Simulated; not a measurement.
# Mg4Pt2Si2, r2SCAN: a self-consistent calculation at fixed positions

Program: an electronic-structure code (development build), plane waves with its own PAW datasets. The cell is strained, with displaced atoms. It was generated, and needn't be a real material.

## Input

Lengths are in Å, energies in eV and positions fractional. Keys for the starting density, mixing and convergence are left out.

```yaml
crystal:
  lattice:
    - [2.204471, 3.810405, 0.009308]
    - [-2.182793, 3.797889, 0.060045]
    - [-0.101879, 0.080401, 8.858922]
  atoms:
    - { symbol: Mg, position: [0.323056, 0.421323, 0.593975] }
    - { symbol: Mg, position: [0.617474, 0.702777, 0.102845] }
    - { symbol: Mg, position: [0.312315, 0.329427, 0.915583] }
    - { symbol: Mg, position: [0.701468, 0.683094, 0.421683] }
    - { symbol: Pt, position: [0.273457, 0.384386, 0.246634] }
    - { symbol: Pt, position: [0.676045, 0.609027, 0.755747] }
    - { symbol: Si, position: [0.061222, 0.976013, 0.261153] }
    - { symbol: Si, position: [0.023633, 0.960515, 0.711968] }
kpoints:
  mp_grid: { grid: [5, 5, 2], shift: [0.5, 0.0, 0.0] }
magnetization:
  spin_polarized: false
scf:
  occupations: { method: fermi_dirac }
  lower_state_search: "off"
hamiltonian:
  pseudopotentials: { kind: paw }
  xc: r2scan
basis:
  ecutwfc: 500
```

## Result

- Free energy: -34060.8471 eV per cell, -4257.6059 eV per atom (its zero depends on the PAW datasets)
- Energy extrapolated to zero smearing: -34060.8131 eV per cell
- Valence electrons: 84
- k-points at the start of the run: 26
- Spin: not polarised

Electrons near each atom are the smooth valence density's integral over a sphere (radii in Å: Mg 1.40, Pt 1.40, Si 1.40). The spheres may overlap, only waves up to 11 Å⁻¹ are summed, and the values aren't ionic charges.

| Atom | Electrons |
|---|---|
| Mg 1 | 9.22 |
| Mg 2 | 9.04 |
| Mg 3 | 8.93 |
| Mg 4 | 8.98 |
| Pt 5 | 17.22 |
| Pt 6 | 17.13 |
| Si 7 | 3.57 |
| Si 8 | 3.38 |

Long-wave Fourier components of the smooth valence density, as the integral over the cell of the density times exp(-iG·r), in electrons:

| h k l | d, Å | Re | Im |
|---|---|---|---|
| 0 0 1 | 8.856 | -0.56 | -0.19 |
| 0 0 2 | 4.428 | -18.7 | -1.79 |
| 1 0 0 | 3.810 | -18.9 | -3.73 |
| 1 1 0 | 3.804 | -20.8 | -0.42 |
| 0 1 0 | 3.790 | -32.5 | 4.38 |
| 0 1 1 | 3.522 | -0.94 | -6.27 |
| 1 1 1 | 3.518 | 6.07 | 3.71 |
| 1 0 -1 | 3.514 | 7.02 | 0.14 |
| 1 0 1 | 3.486 | -12.7 | -4.99 |
| 1 1 -1 | 3.472 | -10.4 | -8.66 |
| 0 1 -1 | 3.448 | 5.44 | 0.10 |
| 0 0 3 | 2.952 | -2.90 | 0.69 |
| 0 1 2 | 2.922 | 11.1 | 2.91 |
| 1 1 2 | 2.912 | 1.12 | -2.79 |

This state isn't known to be the ground state.
